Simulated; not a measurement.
# Si2ThOs2, a composed functional +U: a self-consistent calculation at fixed positions

Program: an electronic-structure code (development build), plane waves with its own PAW datasets. The cell is a known structure type with other elements put in, at an estimated volume. It was generated, and needn't be a real material.

## Input

Lengths are in Å, energies in eV and positions fractional. Keys for the starting density, mixing and convergence are left out.

```yaml
crystal:
  lattice:
    - [0.0, 4.149986, 0.0]
    - [4.149986, 0.0, 0.0]
    - [2.074993, 2.074993, -4.84165]
  atoms:
    - { symbol: Si, position: [0.375, 0.375, 0.25] }
    - { symbol: Si, position: [0.625, 0.625, 0.75] }
    - { symbol: Th, position: [0.0, 0.0, 0.0] }
    - { symbol: Os, position: [0.75, 0.25, 0.5] }
    - { symbol: Os, position: [0.25, 0.75, 0.5] }
kpoints:
  mp_grid: { grid: [5, 5, 4], shift: [0.5, 0.5, 0.5] }
magnetization:
  spin_polarized: false
scf:
  occupations: { method: cold, width: 0.1073 }
  lower_state_search: "off"
hamiltonian:
  pseudopotentials: { kind: paw }
  xc: { exchange: rpbe, correlation: pbe }
  hubbard:
    projectors: all-electron-ortho-atomic
    sites: [{ species: Os, l: d, u_eff: 1.84 }]
basis:
  ecutwfc: 420
```

## Result

- Free energy: -37324.9377 eV per cell, -7464.9875 eV per atom (its zero depends on the PAW datasets)
- Energy extrapolated to zero smearing: -37324.9388 eV per cell
- Valence electrons: 52
- k-points at the start of the run: 30
- Spin: not polarised

Electrons near each atom are the smooth valence density's integral over a sphere (radii in Å: Si 1.40, Th 1.40, Os 1.40). The spheres may overlap, only waves up to 11 Å⁻¹ are summed, and the values aren't ionic charges.

| Atom | Electrons |
|---|---|
| Si 1 | 4.18 |
| Si 2 | 4.18 |
| Th 3 | 8.59 |
| Os 4 | 15.25 |
| Os 5 | 15.25 |

Eigenvalues of the Hubbard occupation matrices (for one spin):

- Os 4 5d: 0.60 0.71 0.75 0.76 0.81
- Os 5 5d: 0.60 0.71 0.75 0.76 0.81

Long-wave Fourier components of the smooth valence density, as its integral over the cell times exp(-iG·r), in electrons:

| h k l | d, Å | Re | Im |
|---|---|---|---|
| 0 0 1 | 4.842 | -18.1 | 0.00 |
| 0 1 0 | 3.814 | 3.15 | 0.00 |
| 0 1 1 | 3.814 | 3.15 | 0.00 |
| 1 0 0 | 3.814 | 3.15 | 0.00 |
| 1 0 1 | 3.814 | 3.15 | 0.00 |
| 1 1 1 | 2.934 | -12.2 | 0.00 |
| 1 -1 0 | 2.934 | -12.2 | 0.00 |
| 0 1 2 | 2.548 | 3.42 | 0.00 |
| 0 1 -1 | 2.548 | 3.42 | 0.00 |
| 1 0 2 | 2.548 | 3.42 | 0.00 |
| 1 0 -1 | 2.548 | 3.42 | 0.00 |
| 1 1 0 | 2.510 | 17.1 | 0.00 |
| 1 1 2 | 2.510 | 17.1 | 0.00 |
| 1 -1 1 | 2.510 | 17.1 | 0.00 |

This state isn't known to be the ground state.
